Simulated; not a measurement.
# Sc5Pd4P6, PBE: a self-consistent calculation at fixed positions

Program: an electronic-structure code (development build), plane waves with its own PAW datasets. The cell is a known structure type with other elements put in, at an estimated volume. It was generated, and needn't be a real material.

## Input

Lengths are in Å, energies in eV and positions fractional. Keys for the starting density, mixing and convergence are left out.

```yaml
crystal:
  lattice:
    - [-2.021265, 4.808198, 6.688416]
    - [4.04253, 0.0, 0.0]
    - [2.021265, 4.808198, -6.688416]
  atoms:
    - { symbol: Sc, position: [0.0, 0.0, 0.0] }
    - { symbol: Sc, position: [0.27248, 0.27248, 0.72752] }
    - { symbol: Sc, position: [0.72752, 0.72752, 0.27248] }
    - { symbol: Sc, position: [0.6719, 0.5, 0.6719] }
    - { symbol: Sc, position: [0.3281, 0.5, 0.3281] }
    - { symbol: Pd, position: [0.43572, 0.16844, 0.09884] }
    - { symbol: Pd, position: [0.90116, 0.16844, 0.56428] }
    - { symbol: Pd, position: [0.56428, 0.83156, 0.90116] }
    - { symbol: Pd, position: [0.09884, 0.83156, 0.43572] }
    - { symbol: P, position: [0.72997, 0.35364, 0.02269] }
    - { symbol: P, position: [0.97731, 0.35364, 0.27003] }
    - { symbol: P, position: [0.27003, 0.64636, 0.97731] }
    - { symbol: P, position: [0.02269, 0.64636, 0.72997] }
    - { symbol: P, position: [0.41114, 0.91114, 0.58886] }
    - { symbol: P, position: [0.58886, 0.08886, 0.41114] }
kpoints:
  mp_grid: { grid: [3, 5, 3], shift: [0.0, 0.0, 0.0] }
magnetization:
  spin_polarized: false
scf:
  occupations: { method: fermi_dirac }
  lower_state_search: "off"
hamiltonian:
  pseudopotentials: { kind: paw }
  xc: pbe
basis:
  ecutwfc: 420
```

## Result

- Free energy: -43119.6498 eV per cell, -2874.6433 eV per atom (its zero depends on the PAW datasets)
- Energy extrapolated to zero smearing: -43119.4985 eV per cell
- Valence electrons: 157
- k-points at the start of the run: 16
- Spin: not polarised

Electrons near each atom are the smooth valence density's integral over a sphere (radii in Å: Sc 1.40, Pd 1.40, P 1.39). The spheres may overlap, only waves up to 11 Å⁻¹ are summed, and the values aren't ionic charges.

| Atom | Electrons |
|---|---|
| Sc 1 | 9.31 |
| Sc 2 | 9.56 |
| Sc 3 | 9.56 |
| Sc 4 | 9.52 |
| Sc 5 | 9.52 |
| Pd 6 | 17.44 |
| Pd 7 | 17.44 |
| Pd 8 | 17.44 |
| Pd 9 | 17.44 |
| P 10 | 4.69 |
| P 11 | 4.69 |
| P 12 | 4.69 |
| P 13 | 4.69 |
| P 14 | 4.77 |
| P 15 | 4.77 |

Long-wave Fourier components of the smooth valence density, as its integral over the cell times exp(-iG·r), in electrons:

| h k l | d, Å | Re | Im |
|---|---|---|---|
| 1 0 0 | 7.808 | -5.67 | 0.00 |
| 0 0 1 | 7.808 | -5.67 | 0.00 |
| 1 0 -1 | 6.688 | -24.4 | 0.00 |
| 1 0 1 | 4.808 | -35.8 | 0.00 |
| 2 0 -1 | 4.045 | 5.97 | 0.00 |
| 1 0 -2 | 4.045 | 5.97 | 0.00 |
| 2 0 0 | 3.904 | 14.6 | 0.00 |
| 0 0 2 | 3.904 | 14.6 | 0.00 |
| 0 1 0 | 3.870 | 15.1 | 0.00 |
| 1 -1 -1 | 3.870 | 15.1 | 0.00 |
| 0 1 1 | 3.727 | 10.9 | 0.00 |
| 1 -1 0 | 3.727 | 10.9 | 0.00 |
| 2 0 -2 | 3.344 | -1.22 | 0.00 |
| 2 -1 -1 | 3.255 | 2.61 | 0.00 |

This state isn't known to be the ground state.
